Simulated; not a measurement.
# B4F8, LDA: a self-consistent calculation at fixed positions

Program: an electronic-structure code (development build), plane waves with its own PAW datasets. The cell is strained, with displaced atoms. It was generated, and needn't be a real material.

## Input

Lengths are in Å, energies in eV and positions fractional. Keys for the starting density, mixing and convergence are left out.

```yaml
crystal:
  lattice:
    - [5.549248, 0.019705, -0.011896]
    - [0.023455, 6.557605, -0.006698]
    - [-1.066799, -0.008585, 4.755119]
  atoms:
    - { symbol: B, position: [0.632709, 0.063307, 0.489851] }
    - { symbol: B, position: [0.864566, 0.568353, 0.003373] }
    - { symbol: B, position: [0.36543, 0.938149, 0.503817] }
    - { symbol: B, position: [0.129527, 0.439074, 0.999879] }
    - { symbol: F, position: [0.734124, 0.203386, 0.676521] }
    - { symbol: F, position: [0.773507, 0.706163, 0.816761] }
    - { symbol: F, position: [0.267715, 0.79931, 0.317799] }
    - { symbol: F, position: [0.228802, 0.30385, 0.184752] }
    - { symbol: F, position: [0.743037, 0.04062, 0.285199] }
    - { symbol: F, position: [0.757294, 0.536468, 0.227268] }
    - { symbol: F, position: [0.253758, 0.970973, 0.719301] }
    - { symbol: F, position: [0.252517, 0.464778, 0.786198] }
kpoints:
  mp_grid: { grid: [4, 3, 4], shift: [0.5, 0.0, 0.0] }
magnetization:
  spin_polarized: false
scf:
  occupations: { method: methfessel_paxton, width: 0.2636 }
  lower_state_search: "off"
hamiltonian:
  pseudopotentials: { kind: paw }
  xc: lda
basis:
  ecutwfc: 420
```

## Result

- Free energy: -6954.0879 eV per cell, -579.5073 eV per atom (its zero depends on the PAW datasets)
- Energy extrapolated to zero smearing: -6954.0879 eV per cell
- Valence electrons: 68
- k-points at the start of the run: 24
- Spin: not polarised

Electrons near each atom are the smooth valence density's integral over a sphere (radii in Å: B 1.15, F 0.96). The spheres may overlap, only waves up to 11 Å⁻¹ are summed, and the values aren't ionic charges.

| Atom | Electrons |
|---|---|
| B 1 | 5.37 |
| B 2 | 5.05 |
| B 3 | 5.08 |
| B 4 | 5.06 |
| F 5 | 6.81 |
| F 6 | 6.82 |
| F 7 | 6.82 |
| F 8 | 6.83 |
| F 9 | 6.84 |
| F 10 | 6.77 |
| F 11 | 6.79 |
| F 12 | 6.77 |

Long-wave Fourier components of the smooth valence density, as its integral over the cell times exp(-iG·r), in electrons:

| h k l | d, Å | Re | Im |
|---|---|---|---|
| 0 1 0 | 6.558 | -0.06 | -0.27 |
| 1 0 0 | 5.412 | 0.22 | 0.01 |
| 0 0 1 | 4.753 | -0.62 | -0.27 |
| 1 1 0 | 4.187 | -6.10 | 0.39 |
| 1 -1 0 | 4.161 | -6.06 | -0.05 |
| 1 0 -1 | 4.041 | 3.85 | -0.71 |
| 0 1 -1 | 3.852 | -13.5 | -0.01 |
| 0 1 1 | 3.845 | -13.6 | 0.81 |
| 1 1 -1 | 3.451 | -9.33 | 0.41 |
| 1 -1 -1 | 3.430 | 9.16 | -0.64 |
| 0 2 0 | 3.279 | 5.87 | -0.20 |
| 1 0 1 | 3.234 | 6.94 | -0.80 |
| 1 1 1 | 2.904 | -12.7 | 0.57 |
| 1 -1 1 | 2.898 | 12.9 | 1.26 |

This state isn't known to be the ground state.
